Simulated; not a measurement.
# Ir2Si2Sm, a composed functional: a self-consistent calculation at fixed positions

Program: an electronic-structure code (development build), plane waves with its own PAW datasets. The cell is strained, with displaced atoms. It was generated, and needn't be a real material.

## Input

Lengths are in Å, energies in eV and positions fractional. Keys for the starting density, mixing and convergence are left out.

```yaml
crystal:
  lattice:
    - [0.164055, 4.14299, 0.014721]
    - [4.26358, 0.164055, -0.06449]
    - [2.293307, 2.135378, -5.068408]
  atoms:
    - { symbol: Ir, position: [0.762253, 0.205441, 0.522073] }
    - { symbol: Ir, position: [0.231837, 0.748943, 0.537415] }
    - { symbol: Si, position: [0.327671, 0.361429, 0.275222] }
    - { symbol: Si, position: [0.618188, 0.630318, 0.741962] }
    - { symbol: Sm, position: [0.011542, 0.012214, 0.971314] }
kpoints:
  mp_grid: { grid: [5, 5, 4], shift: [0.0, 0.0, 0.5] }
magnetization:
  spin_polarized: false
scf:
  occupations: { method: fermi_dirac }
  lower_state_search: "off"
hamiltonian:
  pseudopotentials: { kind: paw }
  xc: { exchange: rpw86, correlation: none }
basis:
  ecutwfc: 420
```

## Result

- Free energy: -33240.8155 eV per cell, -6648.1631 eV per atom (its zero depends on the PAW datasets)
- Energy extrapolated to zero smearing: -33240.5869 eV per cell
- Valence electrons: 58
- k-points at the start of the run: 50
- Spin: not polarised

Electrons near each atom are the smooth valence density's integral over a sphere (radii in Å: Ir 1.40, Si 1.40, Sm 1.40). The spheres may overlap, only waves up to 11 Å⁻¹ are summed, and the values aren't ionic charges.

| Atom | Electrons |
|---|---|
| Ir 1 | 16.33 |
| Ir 2 | 16.30 |
| Si 3 | 3.89 |
| Si 4 | 4.25 |
| Sm 5 | 13.74 |

Long-wave Fourier components of the smooth valence density, as its integral over the cell times exp(-iG·r), in electrons:

| h k l | d, Å | Re | Im |
|---|---|---|---|
| 0 0 1 | 5.042 | -15.6 | 7.45 |
| 0 1 1 | 3.963 | 3.55 | 1.41 |
| 0 1 0 | 3.875 | 11.4 | -0.40 |
| 1 0 0 | 3.837 | 10.7 | -1.12 |
| 1 0 1 | 3.813 | 6.70 | 1.01 |
| 1 1 1 | 3.087 | -9.16 | 1.17 |
| 1 -1 0 | 2.854 | -8.23 | 2.69 |
| 0 1 2 | 2.678 | 12.6 | 1.10 |
| 1 1 2 | 2.652 | 24.2 | -2.07 |
| 1 0 -1 | 2.619 | 5.99 | -2.11 |
| 1 1 0 | 2.614 | 24.0 | 1.56 |
| 0 1 -1 | 2.598 | 6.85 | -2.29 |
| 1 0 2 | 2.596 | 8.11 | 2.19 |
| 0 0 2 | 2.521 | 20.4 | -3.27 |

A later search on this cell and these settings reached a lower state, so the state above isn't the ground state.
